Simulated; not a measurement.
# CaB6, PBE: a self-consistent calculation at fixed positions

Program: an electronic-structure code (development build), plane waves with its own PAW datasets. The cell is strained, with displaced atoms. It was generated, and needn't be a real material.

## Input

Lengths are in Å, energies in eV and positions fractional. Keys for the starting density, mixing and convergence are left out.

```yaml
crystal:
  lattice:
    - [4.212327, 0.07558, -0.032895]
    - [0.07558, 3.989625, -0.008067]
    - [-0.032895, -0.008067, 4.145184]
  atoms:
    - { symbol: Ca, position: [0.497796, 0.486369, 0.501534] }
    - { symbol: B, position: [0.981669, 0.000584, 0.308996] }
    - { symbol: B, position: [0.991799, 0.999147, 0.701599] }
    - { symbol: B, position: [0.272112, 0.977595, 0.969676] }
    - { symbol: B, position: [0.704953, 0.000932, 0.991088] }
    - { symbol: B, position: [0.002513, 0.296486, 0.016495] }
    - { symbol: B, position: [0.011215, 0.703333, 0.007098] }
kpoints:
  mp_grid: { grid: [4, 5, 4], shift: [0.0, 0.5, 0.5] }
magnetization:
  spin_polarized: false
scf:
  occupations: { method: fermi_dirac }
  lower_state_search: "off"
hamiltonian:
  pseudopotentials: { kind: paw }
  xc: pbe
basis:
  ecutwfc: 420
```

## Result

- Free energy: -2754.5050 eV per cell, -393.5007 eV per atom (its zero depends on the PAW datasets)
- Energy extrapolated to zero smearing: -2754.5043 eV per cell
- Valence electrons: 28
- k-points at the start of the run: 40
- Spin: not polarised

Electrons near each atom are the smooth valence density's integral over a sphere (radii in Å: Ca 1.40, B 1.15). The spheres may overlap, only waves up to 11 Å⁻¹ are summed, and the values aren't ionic charges.

| Atom | Electrons |
|---|---|
| Ca 1 | 8.37 |
| B 2 | 3.60 |
| B 3 | 3.79 |
| B 4 | 3.71 |
| B 5 | 3.50 |
| B 6 | 3.72 |
| B 7 | 3.86 |

Long-wave Fourier components of the smooth valence density, as its integral over the cell times exp(-iG·r), in electrons:

| h k l | d, Å | Re | Im |
|---|---|---|---|
| 1 0 0 | 4.210 | 0.43 | 0.00 |
| 0 0 1 | 4.145 | -0.12 | 0.32 |
| 0 1 0 | 3.988 | -0.02 | -0.31 |
| 1 0 -1 | 2.977 | 6.61 | 0.11 |
| 1 1 0 | 2.950 | 7.14 | 0.76 |
| 1 0 1 | 2.931 | 7.00 | -0.48 |
| 0 1 -1 | 2.879 | 6.42 | 0.26 |
| 0 1 1 | 2.869 | 6.16 | 1.09 |
| 1 -1 0 | 2.843 | 6.35 | -0.14 |
| 1 1 -1 | 2.419 | -6.16 | -0.63 |
| 1 1 1 | 2.388 | -5.78 | -0.39 |
| 1 -1 -1 | 2.353 | -6.42 | 0.20 |
| 1 -1 1 | 2.336 | -5.83 | 0.33 |
| 2 0 0 | 2.105 | 5.25 | 0.01 |

This state isn't known to be the ground state.
